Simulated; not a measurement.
# NdBr, PBE: a self-consistent calculation at fixed positions

Program: an electronic-structure code (development build), plane waves with its own PAW datasets. The cell is a known structure type with other elements put in, at an estimated volume. It was generated, and needn't be a real material.

## Input

Lengths are in Å, energies in eV and positions fractional. Keys for the starting density, mixing and convergence are left out.

```yaml
crystal:
  lattice:
    - [4.001462, 0.0, 0.0]
    - [0.0, 4.001462, 0.0]
    - [0.0, 0.0, 4.001462]
  atoms:
    - { symbol: Nd, position: [0.5, 0.5, 0.5] }
    - { symbol: Br, position: [0.0, 0.0, 0.0] }
kpoints:
  mp_grid: { grid: [5, 5, 5], shift: [0.5, 0.5, 0.5] }
magnetization:
  spin_polarized: false
scf:
  occupations: { method: fermi_dirac }
  lower_state_search: "off"
hamiltonian:
  pseudopotentials: { kind: paw }
  xc: pbe
basis:
  ecutwfc: 420
```

## Result

- Free energy: -10114.2378 eV per cell, -5057.1189 eV per atom (its zero depends on the PAW datasets)
- Energy extrapolated to zero smearing: -10113.8604 eV per cell
- Valence electrons: 21
- k-points at the start of the run: 10
- Spin: not polarised

Electrons near each atom are the smooth valence density's integral over a sphere (radii in Å: Nd 1.40, Br 1.40). The spheres may overlap, only waves up to 11 Å⁻¹ are summed, and the values aren't ionic charges.

| Atom | Electrons |
|---|---|
| Nd 1 | 11.53 |
| Br 2 | 6.04 |

Long-wave Fourier components of the smooth valence density, as its integral over the cell times exp(-iG·r), in electrons:

| h k l | d, Å | Re | Im |
|---|---|---|---|
| 0 0 1 | 4.002 | -4.56 | 0.00 |
| 0 1 0 | 4.002 | -4.56 | 0.00 |
| 1 0 0 | 4.002 | -4.56 | 0.00 |
| 0 1 1 | 2.829 | 8.64 | 0.00 |
| 0 1 -1 | 2.829 | 8.64 | 0.00 |
| 1 0 1 | 2.829 | 8.64 | 0.00 |
| 1 0 -1 | 2.829 | 8.64 | 0.00 |
| 1 1 0 | 2.829 | 8.64 | 0.00 |
| 1 -1 0 | 2.829 | 8.64 | 0.00 |
| 1 1 1 | 2.310 | -2.97 | 0.00 |
| 1 1 -1 | 2.310 | -2.97 | 0.00 |
| 1 -1 1 | 2.310 | -2.97 | 0.00 |
| 1 -1 -1 | 2.310 | -2.97 | 0.00 |
| 0 0 2 | 2.001 | 4.16 | 0.00 |

This state isn't known to be the ground state.
